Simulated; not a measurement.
# La2O2I2, r2SCAN: a self-consistent calculation at fixed positions

Program: an electronic-structure code (development build), plane waves with its own PAW datasets. The cell matches entry 9009171 of the Crystallography Open Database, at 1.046 times its volume per atom.

## Input

Lengths are in Å, energies in eV and positions fractional. Keys for the starting density, mixing and convergence are left out.

```yaml
crystal:
  lattice:
    - [4.206299, 0.0, 0.0]
    - [0.0, 4.206299, 0.0]
    - [0.0, 0.0, 9.263195]
  atoms:
    - { symbol: La, position: [0.0, 0.5, 0.135] }
    - { symbol: La, position: [0.5, 0.0, 0.865] }
    - { symbol: O, position: [0.0, 0.0, 0.0] }
    - { symbol: O, position: [0.5, 0.5, 0.0] }
    - { symbol: I, position: [0.0, 0.5, 0.66] }
    - { symbol: I, position: [0.5, 0.0, 0.34] }
kpoints:
  mp_grid: { grid: [4, 4, 2], shift: [0.0, 0.0, 0.5] }
magnetization:
  spin_polarized: false
scf:
  occupations: { method: gaussian, width: 0.0118 }
  lower_state_search: "off"
hamiltonian:
  pseudopotentials: { kind: paw }
  xc: r2scan
basis:
  ecutwfc: 500
```

## Result

- Free energy: -28735.6729 eV per cell, -4789.2788 eV per atom (its zero depends on the PAW datasets)
- Energy extrapolated to zero smearing: -28735.6729 eV per cell
- Valence electrons: 68
- k-points at the start of the run: 6
- Spin: not polarised

Electrons near each atom are the smooth valence density's integral over a sphere (radii in Å: La 1.40, O 0.95, I 1.40). The spheres may overlap, only waves up to 11 Å⁻¹ are summed, and the values aren't ionic charges.

| Atom | Electrons |
|---|---|
| La 1 | 8.14 |
| La 2 | 8.14 |
| O 3 | 5.70 |
| O 4 | 5.70 |
| I 5 | 15.13 |
| I 6 | 15.13 |

Long-wave Fourier components of the smooth valence density, as its integral over the cell times exp(-iG·r), in electrons:

| h k l | d, Å | Re | Im |
|---|---|---|---|
| 0 0 1 | 9.263 | 7.36 | 0.00 |
| 0 0 2 | 4.632 | -2.05 | 0.00 |
| 0 1 1 | 3.830 | 0.00 | -12.2 |
| 0 1 -1 | 3.830 | 0.00 | 12.2 |
| 1 0 1 | 3.830 | 0.00 | 12.2 |
| 1 0 -1 | 3.830 | 0.00 | -12.2 |
| 0 1 2 | 3.114 | 0.00 | 27.4 |
| 0 1 -2 | 3.114 | 0.00 | -27.4 |
| 1 0 2 | 3.114 | 0.00 | -27.4 |
| 1 0 -2 | 3.114 | 0.00 | 27.4 |
| 0 0 3 | 3.088 | 22.9 | 0.00 |
| 1 1 0 | 2.974 | -18.8 | 0.00 |
| 1 -1 0 | 2.974 | -18.8 | 0.00 |
| 1 1 1 | 2.832 | 14.3 | 0.00 |

This state isn't known to be the ground state.
